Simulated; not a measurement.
# Na2Te, PBE: a self-consistent calculation at fixed positions

Program: an electronic-structure code (development build), plane waves with its own PAW datasets. The cell is a slab in vacuum. It was generated, and needn't be a real material.

## Input

Lengths are in Å, energies in eV and positions fractional. Keys for the starting density, mixing and convergence are left out.

```yaml
crystal:
  lattice:
    - [5.07343, 0.0, 0.0]
    - [2.11531, -4.489397, 0.0]
    - [0.0, 0.0, 13.290732]
  atoms:
    - { symbol: Na, position: [0.488186, 0.497355, 0.249588] }
    - { symbol: Na, position: [0.845802, 0.797799, 0.083631] }
    - { symbol: Te, position: [0.191025, 0.170325, 0.175203] }
kpoints:
  mp_grid: { grid: [4, 4, 1], shift: [0.0, 0.5, 0.0] }
magnetization:
  spin_polarized: false
scf:
  occupations: { method: fermi_dirac }
  lower_state_search: "off"
hamiltonian:
  pseudopotentials: { kind: paw }
  xc: pbe
basis:
  ecutwfc: 420
```

## Result

- Free energy: -9954.9090 eV per cell, -3318.3030 eV per atom (its zero depends on the PAW datasets)
- Energy extrapolated to zero smearing: -9954.9090 eV per cell
- Valence electrons: 34
- k-points at the start of the run: 8
- Spin: not polarised

Electrons near each atom are the smooth valence density's integral over a sphere (radii in Å: Na 1.40, Te 1.40). The spheres may overlap, only waves up to 11 Å⁻¹ are summed, and the values aren't ionic charges.

| Atom | Electrons |
|---|---|
| Na 1 | 8.24 |
| Na 2 | 8.18 |
| Te 3 | 14.15 |

Long-wave Fourier components of the smooth valence density, as its integral over the cell times exp(-iG·r), in electrons:

| h k l | d, Å | Re | Im |
|---|---|---|---|
| 0 0 1 | 13.291 | 14.7 | -27.2 |
| 0 0 2 | 6.645 | -12.7 | -18.9 |
| 1 0 0 | 4.590 | 1.35 | -6.21 |
| 0 1 0 | 4.489 | 0.74 | -3.99 |
| 0 0 3 | 4.430 | -12.4 | 1.96 |
| 1 0 1 | 4.338 | -2.09 | 1.40 |
| 1 0 -1 | 4.338 | 13.3 | -1.24 |
| 0 1 1 | 4.253 | -1.59 | 2.35 |
| 0 1 -1 | 4.253 | 10.5 | 0.16 |
| 1 1 0 | 4.236 | -5.05 | -2.79 |
| 1 1 1 | 4.036 | -11.7 | 2.65 |
| 1 1 -1 | 4.036 | -2.85 | -0.91 |
| 1 0 2 | 3.776 | 3.46 | 2.87 |
| 1 0 -2 | 3.776 | 10.1 | 16.4 |

This state isn't known to be the ground state.
